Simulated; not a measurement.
# F6CaPb, revPBE: a self-consistent calculation at fixed positions

Program: an electronic-structure code (development build), plane waves with its own PAW datasets. The cell is strained, with displaced atoms. It was generated, and needn't be a real material.

## Input

Lengths are in Å, energies in eV and positions fractional. Keys for the starting density, mixing and convergence are left out.

```yaml
crystal:
  lattice:
    - [-0.023185, 4.170926, 4.205089]
    - [4.273907, -0.092018, 4.273922]
    - [4.237697, 4.203549, -0.055808]
  atoms:
    - { symbol: F, position: [0.739563, 0.245373, 0.257008] }
    - { symbol: F, position: [0.247978, 0.728499, 0.264374] }
    - { symbol: F, position: [0.223073, 0.746498, 0.758316] }
    - { symbol: F, position: [0.766711, 0.240459, 0.750325] }
    - { symbol: F, position: [0.244323, 0.244171, 0.753197] }
    - { symbol: F, position: [0.755869, 0.7473, 0.262317] }
    - { symbol: Ca, position: [0.497032, 0.503148, 0.497788] }
    - { symbol: Pb, position: [0.995676, 0.010638, 0.994266] }
kpoints:
  mp_grid: { grid: [4, 4, 4], shift: [0.5, 0.0, 0.5] }
magnetization:
  spin_polarized: false
scf:
  occupations: { method: gaussian, width: 0.0936 }
  lower_state_search: "off"
hamiltonian:
  pseudopotentials: { kind: paw }
  xc: revpbe
basis:
  ecutwfc: 420
```

## Result

- Free energy: -18600.8291 eV per cell, -2325.1036 eV per atom (its zero depends on the PAW datasets)
- Energy extrapolated to zero smearing: -18600.8291 eV per cell
- Valence electrons: 66
- k-points at the start of the run: 32
- Spin: not polarised

Electrons near each atom are the smooth valence density's integral over a sphere (radii in Å: F 0.96, Ca 1.40, Pb 1.40). The spheres may overlap, only waves up to 11 Å⁻¹ are summed, and the values aren't ionic charges.

| Atom | Electrons |
|---|---|
| F 1 | 6.71 |
| F 2 | 6.70 |
| F 3 | 6.70 |
| F 4 | 6.74 |
| F 5 | 6.72 |
| F 6 | 6.70 |
| Ca 7 | 8.86 |
| Pb 8 | 12.07 |

Long-wave Fourier components of the smooth valence density, as its integral over the cell times exp(-iG·r), in electrons:

| h k l | d, Å | Re | Im |
|---|---|---|---|
| 0 1 0 | 4.990 | 2.45 | -0.52 |
| 0 0 1 | 4.934 | 1.86 | 0.26 |
| 1 0 0 | 4.883 | 4.67 | 0.17 |
| 1 1 1 | 4.848 | 3.83 | -0.20 |
| 0 1 1 | 4.267 | 29.1 | 0.33 |
| 1 1 0 | 4.266 | 29.0 | 1.74 |
| 1 0 1 | 4.232 | 29.0 | 2.24 |
| 0 1 -1 | 3.049 | 2.17 | -2.59 |
| 1 -1 0 | 3.026 | 2.16 | 1.19 |
| 1 2 1 | 3.021 | 2.03 | -0.83 |
| 1 0 -1 | 3.013 | 2.14 | -2.40 |
| 1 1 2 | 2.984 | 1.89 | -0.45 |
| 2 1 1 | 2.961 | 1.80 | 3.33 |
| 1 2 0 | 2.597 | -0.99 | -0.88 |

This state isn't known to be the ground state.
